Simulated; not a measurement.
# Si2P, PBEsol: a self-consistent calculation at fixed positions

Program: an electronic-structure code (development build), plane waves with its own PAW datasets. The cell is a known structure type with other elements put in, at an estimated volume, with no exact symmetry. It was generated, and needn't be a real material.

## Input

Lengths are in Å, energies in eV and positions fractional. Keys for the starting density, mixing and convergence are left out.

```yaml
crystal:
  lattice:
    - [-0.01724312, 3.32980459, 0.01058721]
    - [3.2092301, -0.01715519, 0.01557863]
    - [1.57687618, 1.64339792, -4.02492398]
  atoms:
    - { symbol: Si, position: [0.357348, 0.339595, 0.325385] }
    - { symbol: Si, position: [0.670793, 0.655539, 0.664788] }
    - { symbol: P, position: [0.026171, 0.032905, 0.958895] }
kpoints:
  mp_grid: { grid: [6, 6, 5], shift: [0.5, 0.5, 0.0] }
magnetization:
  spin_polarized: false
scf:
  occupations: { method: fermi_dirac }
  lower_state_search: "off"
hamiltonian:
  pseudopotentials: { kind: paw }
  xc: pbesol
basis:
  ecutwfc: 420
```

## Result

- Free energy: -1981.8676 eV per cell, -660.6225 eV per atom (its zero depends on the PAW datasets)
- Energy extrapolated to zero smearing: -1981.8462 eV per cell
- Valence electrons: 13
- k-points at the start of the run: 90
- Spin: not polarised

Electrons near each atom are the smooth valence density's integral over a sphere (radii in Å: Si 1.40, P 1.39). The spheres may overlap, only waves up to 11 Å⁻¹ are summed, and the values aren't ionic charges.

| Atom | Electrons |
|---|---|
| Si 1 | 3.33 |
| Si 2 | 3.41 |
| P 3 | 4.60 |

Long-wave Fourier components of the smooth valence density, as its integral over the cell times exp(-iG·r), in electrons:

| h k l | d, Å | Re | Im |
|---|---|---|---|
| 0 0 1 | 4.038 | 0.82 | 0.66 |
| 1 0 0 | 3.085 | 0.59 | -0.19 |
| 1 0 1 | 3.071 | 0.82 | 0.23 |
| 0 1 0 | 2.992 | 0.56 | -0.37 |
| 0 1 1 | 2.972 | 0.77 | 0.04 |
| 1 -1 0 | 2.323 | 1.36 | -0.03 |
| 1 1 1 | 2.299 | 1.28 | -0.10 |
| 1 0 -1 | 2.100 | 0.57 | -0.21 |
| 1 0 2 | 2.087 | 0.53 | 0.14 |
| 0 1 -1 | 2.072 | 0.49 | -0.18 |
| 0 1 2 | 2.053 | 0.44 | 0.12 |
| 0 0 2 | 2.019 | 0.29 | 0.17 |
| 1 -1 1 | 2.016 | 0.28 | 0.10 |
| 1 -1 -1 | 2.011 | 0.28 | -0.08 |

This state isn't known to be the ground state.
